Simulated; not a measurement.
# CdN2, a composed functional: a self-consistent calculation at fixed positions

Program: an electronic-structure code (development build), plane waves with its own PAW datasets. The cell is a known structure type with other elements put in, then strained and with its atoms displaced. It was generated, and needn't be a real material.

## Input

Lengths are in Å, energies in eV and positions fractional. Keys for the starting density, mixing and convergence are left out.

```yaml
crystal:
  lattice:
    - [-0.025788, 2.611099, 2.609815]
    - [2.597904, -0.032274, 2.616302]
    - [2.583043, 2.602725, -0.017414]
  atoms:
    - { symbol: Cd, position: [0.013373, 0.991853, 0.026085] }
    - { symbol: "N", position: [0.272171, 0.241602, 0.244981] }
    - { symbol: "N", position: [0.738992, 0.737645, 0.767093] }
kpoints:
  mp_grid: { grid: [6, 6, 6], shift: [0.0, 0.5, 0.0] }
magnetization:
  spin_polarized: false
scf:
  occupations: { method: fermi_dirac, width: 0.0875 }
  lower_state_search: "off"
hamiltonian:
  pseudopotentials: { kind: paw }
  xc: { exchange: { rpbe: 0.74, rpw86: 0.26 }, correlation: lda }
basis:
  ecutwfc: 420
```

## Result

- Free energy: -9105.8534 eV per cell, -3035.2845 eV per atom (its zero depends on the PAW datasets)
- Energy extrapolated to zero smearing: -9105.8188 eV per cell
- Valence electrons: 30
- k-points at the start of the run: 108
- Spin: not polarised

Electrons near each atom are the smooth valence density's integral over a sphere (radii in Å: Cd 1.40, N 1.02). The spheres may overlap, only waves up to 11 Å⁻¹ are summed, and the values aren't ionic charges.

| Atom | Electrons |
|---|---|
| Cd 1 | 19.06 |
| N 2 | 4.53 |
| N 3 | 4.53 |

Long-wave Fourier components of the smooth valence density, as its integral over the cell times exp(-iG·r), in electrons:

| h k l | d, Å | Re | Im |
|---|---|---|---|
| 0 1 0 | 3.041 | 13.5 | 0.69 |
| 1 0 0 | 3.031 | 12.8 | -1.11 |
| 0 0 1 | 3.018 | 13.8 | -2.21 |
| 1 1 1 | 2.992 | 13.5 | -2.61 |
| 1 0 1 | 2.623 | 5.95 | -2.56 |
| 1 1 0 | 2.622 | 6.33 | -0.58 |
| 0 1 1 | 2.603 | 6.20 | -1.52 |
| 0 1 -1 | 1.863 | 11.7 | 2.17 |
| 1 -1 0 | 1.862 | 11.9 | -1.49 |
| 1 0 -1 | 1.851 | 11.8 | 0.68 |
| 2 1 1 | 1.846 | 11.4 | -2.47 |
| 1 2 1 | 1.843 | 11.7 | -1.02 |
| 1 1 2 | 1.833 | 11.1 | -3.09 |
| 1 -1 1 | 1.591 | 6.22 | -1.93 |

This state isn't known to be the ground state.
